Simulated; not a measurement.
# Cr2InHo, a composed functional: a self-consistent calculation at fixed positions

Program: an electronic-structure code (development build), plane waves with its own PAW datasets. The cell is a known structure type with other elements put in, then strained and with its atoms displaced. It was generated, and needn't be a real material.

## Input

Lengths are in Å, energies in eV and positions fractional. Keys for the starting density, mixing and convergence are left out.

```yaml
crystal:
  lattice:
    - [0.031674, 3.388028, 3.327695]
    - [3.445735, 0.003885, 3.355485]
    - [3.413694, 3.383776, 0.035926]
  atoms:
    - { symbol: Cr, position: [0.272969, 0.225948, 0.240072] }
    - { symbol: Cr, position: [0.778433, 0.749382, 0.680712] }
    - { symbol: In, position: [0.008349, 0.003936, 0.990628] }
    - { symbol: Ho, position: [0.482692, 0.498806, 0.486397] }
kpoints:
  mp_grid: { grid: [5, 5, 5], shift: [0.0, 0.5, 0.0] }
magnetization:
  spin_polarized: false
scf:
  occupations: { method: fermi_dirac, width: 0.0122 }
  lower_state_search: "off"
hamiltonian:
  pseudopotentials: { kind: paw }
  xc:
    exchange: { pbe: { weight: 1.0, kappa: 1.128, mu: 0.235 } }
    correlation: pbesol
basis:
  ecutwfc: 420
```

## Result

- Free energy: -23758.5152 eV per cell, -5939.6288 eV per atom (its zero depends on the PAW datasets)
- Energy extrapolated to zero smearing: -23758.5098 eV per cell
- Valence electrons: 62
- k-points at the start of the run: 63
- Spin: not polarised

Electrons near each atom are the smooth valence density's integral over a sphere (radii in Å: Cr 1.40, In 1.40, Ho 1.40). The spheres may overlap, only waves up to 11 Å⁻¹ are summed, and the values aren't ionic charges.

| Atom | Electrons |
|---|---|
| Cr 1 | 13.13 |
| Cr 2 | 13.16 |
| In 3 | 11.64 |
| Ho 4 | 19.19 |

Long-wave Fourier components of the smooth valence density, as its integral over the cell times exp(-iG·r), in electrons:

| h k l | d, Å | Re | Im |
|---|---|---|---|
| 1 1 1 | 3.923 | -4.24 | -3.02 |
| 0 1 0 | 3.917 | -5.02 | -0.22 |
| 1 0 0 | 3.874 | -6.15 | -2.27 |
| 0 0 1 | 3.867 | -10.5 | -1.80 |
| 0 1 1 | 3.413 | 4.00 | -4.85 |
| 1 0 1 | 3.384 | 2.92 | 1.15 |
| 1 1 0 | 3.323 | 2.81 | 2.74 |
| 1 2 1 | 2.404 | 32.4 | 5.90 |
| 1 -1 0 | 2.403 | 32.6 | -2.76 |
| 1 1 2 | 2.403 | 30.8 | 9.56 |
| 2 1 1 | 2.374 | 32.2 | 3.06 |
| 0 1 -1 | 2.368 | 31.9 | -3.94 |
| 1 0 -1 | 2.359 | 30.9 | -6.46 |
| 1 2 2 | 2.063 | -6.89 | -4.06 |

This state isn't known to be the ground state.
